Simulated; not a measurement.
# Nd2Ta2O8, PBEsol: a self-consistent calculation at fixed positions

Program: an electronic-structure code (development build), plane waves with its own PAW datasets. The cell is disordered. It was generated, and needn't be a real material.

## Input

Lengths are in Å, energies in eV and positions fractional. Keys for the starting density, mixing and convergence are left out.

```yaml
crystal:
  lattice:
    - [6.02512, -0.217464, -0.279557]
    - [1.019163, 4.715391, -0.150704]
    - [-0.392858, 0.373197, 5.781908]
  atoms:
    - { symbol: Nd, position: [0.10515, 0.627939, 0.290583] }
    - { symbol: Nd, position: [0.758614, 0.463374, 0.666723] }
    - { symbol: Ta, position: [0.647192, 0.055482, 0.256347] }
    - { symbol: Ta, position: [0.196507, 0.112953, 0.968541] }
    - { symbol: O, position: [0.928467, 0.907345, 0.734623] }
    - { symbol: O, position: [0.527108, 0.606389, 0.274895] }
    - { symbol: O, position: [0.71293, 0.61897, 0.077617] }
    - { symbol: O, position: [0.234397, 0.429281, 0.68718] }
    - { symbol: O, position: [0.41057, 0.261671, 0.51399] }
    - { symbol: O, position: [0.261611, 0.636992, 0.906557] }
    - { symbol: O, position: [0.511627, 0.424617, 0.985619] }
    - { symbol: O, position: [0.484049, 0.003479, 0.725492] }
kpoints:
  mp_grid: { grid: [3, 4, 3], shift: [0.5, 0.5, 0.5] }
magnetization:
  spin_polarized: false
scf:
  occupations: { method: fermi_dirac }
  lower_state_search: "off"
hamiltonian:
  pseudopotentials: { kind: paw }
  xc: pbesol
basis:
  ecutwfc: 420
```

## Result

- Free energy: -38550.6858 eV per cell, -3212.5571 eV per atom (its zero depends on the PAW datasets)
- Energy extrapolated to zero smearing: -38550.1079 eV per cell
- Valence electrons: 102
- k-points at the start of the run: 18
- Spin: not polarised

Electrons near each atom are the smooth valence density's integral over a sphere (radii in Å: Nd 1.40, Ta 1.40, O 0.95). The spheres may overlap, only waves up to 11 Å⁻¹ are summed, and the values aren't ionic charges.

| Atom | Electrons |
|---|---|
| Nd 1 | 11.60 |
| Nd 2 | 11.49 |
| Ta 3 | 10.85 |
| Ta 4 | 10.91 |
| O 5 | 5.44 |
| O 6 | 5.53 |
| O 7 | 5.52 |
| O 8 | 5.56 |
| O 9 | 5.53 |
| O 10 | 5.51 |
| O 11 | 5.54 |
| O 12 | 5.41 |

Long-wave Fourier components of the smooth valence density, as its integral over the cell times exp(-iG·r), in electrons:

| h k l | d, Å | Re | Im |
|---|---|---|---|
| 1 0 0 | 5.897 | -10.7 | -2.57 |
| 0 0 1 | 5.764 | 6.69 | 2.55 |
| 0 1 0 | 4.747 | -11.7 | -0.76 |
| 1 0 -1 | 4.396 | -4.43 | -10.8 |
| 1 1 0 | 4.074 | -2.90 | 9.81 |
| 1 0 1 | 3.893 | 4.19 | -2.36 |
| 0 1 1 | 3.736 | 10.7 | 3.57 |
| 0 1 -1 | 3.596 | -5.38 | 2.52 |
| 1 -1 0 | 3.409 | 3.62 | -8.11 |
| 1 1 -1 | 3.408 | -2.13 | -9.53 |
| 1 1 1 | 3.251 | 11.8 | -10.3 |
| 1 -1 -1 | 3.069 | 3.17 | -6.30 |
| 2 0 0 | 2.948 | -6.40 | -11.4 |
| 0 0 2 | 2.882 | -12.2 | -2.92 |

This state isn't known to be the ground state.
